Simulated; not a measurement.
# N2CaC, a composed functional: a self-consistent calculation at fixed positions

Program: an electronic-structure code (development build), plane waves with its own PAW datasets. The cell is disordered. It was generated, and needn't be a real material.

## Input

Lengths are in Å, energies in eV and positions fractional. Keys for the starting density, mixing and convergence are left out.

```yaml
crystal:
  lattice:
    - [4.850065, -0.21693, -0.013147]
    - [0.288292, 3.311559, 0.249153]
    - [-0.176055, 0.168522, 3.694936]
  atoms:
    - { symbol: "N", position: [0.560012, 0.536813, 0.276486] }
    - { symbol: "N", position: [0.703066, 0.023876, 0.520678] }
    - { symbol: Ca, position: [0.047133, 0.737228, 0.069403] }
    - { symbol: C, position: [0.312537, 0.184358, 0.565962] }
kpoints:
  mp_grid: { grid: [4, 5, 5], shift: [0.0, 0.0, 0.0] }
magnetization:
  spin_polarized: false
scf:
  occupations: { method: tetrahedron }
  lower_state_search: "off"
hamiltonian:
  pseudopotentials: { kind: paw }
  xc: { exchange: { rpw86: 0.15, pbe: 0.85 }, correlation: pbe }
basis:
  ecutwfc: 420
```

## Result

- Free energy: -2833.4703 eV per cell, -708.3676 eV per atom (its zero depends on the PAW datasets)
- Valence electrons: 24
- k-points at the start of the run: 51
- Spin: not polarised

Electrons near each atom are the smooth valence density's integral over a sphere (radii in Å: N 1.02, Ca 1.40, C 1.06). The spheres may overlap, only waves up to 11 Å⁻¹ are summed, and the values aren't ionic charges.

| Atom | Electrons |
|---|---|
| N 1 | 4.35 |
| N 2 | 4.39 |
| Ca 3 | 8.42 |
| C 4 | 3.23 |

Long-wave Fourier components of the smooth valence density, as the integral over the cell of the density times exp(-iG·r), in electrons:

| h k l | d, Å | Re | Im |
|---|---|---|---|
| 1 0 0 | 4.843 | 0.76 | 0.42 |
| 0 0 1 | 3.672 | -0.88 | -4.82 |
| 0 1 0 | 3.307 | 0.64 | 4.06 |
| 1 0 -1 | 3.010 | 6.00 | -3.07 |
| 1 0 1 | 2.848 | 7.35 | -2.58 |
| 1 1 0 | 2.795 | 1.17 | 6.36 |
| 1 -1 0 | 2.672 | 1.30 | -3.76 |
| 0 1 1 | 2.616 | 0.07 | 9.91 |
| 2 0 0 | 2.421 | 2.12 | -4.61 |
| 0 1 -1 | 2.325 | -6.05 | 2.35 |
| 1 -1 -1 | 2.304 | 0.21 | -3.53 |
| 1 1 1 | 2.299 | 2.23 | -1.12 |
| 1 1 -1 | 2.156 | 1.85 | 4.42 |
| 2 0 -1 | 2.077 | 7.60 | 1.94 |

This state isn't known to be the ground state.
